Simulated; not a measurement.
# YSi2Pt2, RPBE: a self-consistent calculation at fixed positions

Program: an electronic-structure code (development build), plane waves with its own PAW datasets. The cell matches entry 1538208 of the Crystallography Open Database, at 0.974 times its volume per atom.

## Input

Lengths are in Å, energies in eV and positions fractional. Keys for the starting density, mixing and convergence are left out.

```yaml
crystal:
  lattice:
    - [0.0, 4.123537, 0.0]
    - [4.123537, 0.0, 0.0]
    - [2.061768, 2.061768, -4.86303]
  atoms:
    - { symbol: "Y", position: [0.0, 0.0, 0.0] }
    - { symbol: Si, position: [0.375, 0.375, 0.25] }
    - { symbol: Si, position: [0.625, 0.625, 0.75] }
    - { symbol: Pt, position: [0.75, 0.25, 0.5] }
    - { symbol: Pt, position: [0.25, 0.75, 0.5] }
kpoints:
  mp_grid: { grid: [5, 5, 4], shift: [0.0, 0.0, 0.5] }
magnetization:
  spin_polarized: false
scf:
  occupations: { method: fermi_dirac, width: 0.0544 }
  lower_state_search: "off"
hamiltonian:
  pseudopotentials: { kind: paw }
  xc: rpbe
basis:
  ecutwfc: 420
```

## Result

- Free energy: -30211.5476 eV per cell, -6042.3095 eV per atom (its zero depends on the PAW datasets)
- Energy extrapolated to zero smearing: -30211.5377 eV per cell
- Valence electrons: 55
- k-points at the start of the run: 30
- Spin: not polarised

Electrons near each atom are the smooth valence density's integral over a sphere (radii in Å: Y 1.40, Si 1.40, Pt 1.40). The spheres may overlap, only waves up to 11 Å⁻¹ are summed, and the values aren't ionic charges.

| Atom | Electrons |
|---|---|
| Y 1 | 8.87 |
| Si 2 | 4.01 |
| Si 3 | 4.01 |
| Pt 4 | 17.38 |
| Pt 5 | 17.38 |

Long-wave Fourier components of the smooth valence density, as its integral over the cell times exp(-iG·r), in electrons:

| h k l | d, Å | Re | Im |
|---|---|---|---|
| 0 0 1 | 4.863 | -21.4 | 0.00 |
| 0 1 0 | 3.796 | 4.05 | 0.00 |
| 1 0 0 | 3.796 | 4.05 | 0.00 |
| 0 1 1 | 3.796 | 4.05 | 0.00 |
| 1 0 1 | 3.796 | 4.05 | 0.00 |
| 1 -1 0 | 2.916 | -14.2 | 0.00 |
| 1 1 1 | 2.916 | -14.2 | 0.00 |
| 0 1 2 | 2.549 | 5.04 | 0.00 |
| 0 1 -1 | 2.549 | 5.04 | 0.00 |
| 1 0 2 | 2.549 | 5.04 | 0.00 |
| 1 0 -1 | 2.549 | 5.04 | 0.00 |
| 1 -1 1 | 2.501 | 21.9 | 0.00 |
| 1 -1 -1 | 2.501 | 21.9 | 0.00 |
| 1 1 0 | 2.501 | 21.9 | 0.00 |

This state isn't known to be the ground state.
